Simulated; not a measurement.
# BY, PBE: a self-consistent calculation at fixed positions

Program: an electronic-structure code (development build), plane waves with its own PAW datasets. The cell is a known structure type with other elements put in, at an estimated volume. It was generated, and needn't be a real material.

## Input

Lengths are in Å, energies in eV and positions fractional. Keys for the starting density, mixing and convergence are left out.

```yaml
crystal:
  lattice:
    - [0.0, 2.567634, 2.567634]
    - [2.567634, 0.0, 2.567634]
    - [2.567634, 2.567634, 0.0]
  atoms:
    - { symbol: B, position: [0.0, 0.0, 0.0] }
    - { symbol: "Y", position: [0.5, 0.5, 0.5] }
kpoints:
  mp_grid: { grid: [6, 6, 6], shift: [0.0, 0.0, 0.0] }
magnetization:
  spin_polarized: false
scf:
  occupations: { method: fermi_dirac, width: 0.0253 }
  lower_state_search: "off"
hamiltonian:
  pseudopotentials: { kind: paw }
  xc: pbe
basis:
  ecutwfc: 420
```

## Result

- Free energy: -4003.7897 eV per cell, -2001.8949 eV per atom (its zero depends on the PAW datasets)
- Energy extrapolated to zero smearing: -4003.7859 eV per cell
- Valence electrons: 14
- k-points at the start of the run: 16
- Spin: not polarised

Electrons near each atom are the smooth valence density's integral over a sphere (radii in Å: B 1.15, Y 1.40). The spheres may overlap, only waves up to 11 Å⁻¹ are summed, and the values aren't ionic charges.

| Atom | Electrons |
|---|---|
| B 1 | 2.61 |
| Y 2 | 9.08 |

Long-wave Fourier components of the smooth valence density, as its integral over the cell times exp(-iG·r), in electrons:

| h k l | d, Å | Re | Im |
|---|---|---|---|
| 0 0 1 | 2.965 | -3.85 | 0.00 |
| 0 1 0 | 2.965 | -3.85 | 0.00 |
| 1 0 0 | 2.965 | -3.85 | 0.00 |
| 1 1 1 | 2.965 | -3.85 | 0.00 |
| 0 1 1 | 2.568 | 5.32 | 0.00 |
| 1 0 1 | 2.568 | 5.32 | 0.00 |
| 1 1 0 | 2.568 | 5.32 | 0.00 |
| 0 1 -1 | 1.816 | 2.57 | 0.00 |
| 1 0 -1 | 1.816 | 2.57 | 0.00 |
| 1 1 2 | 1.816 | 2.57 | 0.00 |
| 1 2 1 | 1.816 | 2.57 | 0.00 |
| 1 -1 0 | 1.816 | 2.57 | 0.00 |
| 2 1 1 | 1.816 | 2.57 | 0.00 |
| 0 1 2 | 1.548 | -1.37 | 0.00 |

This state isn't known to be the ground state.
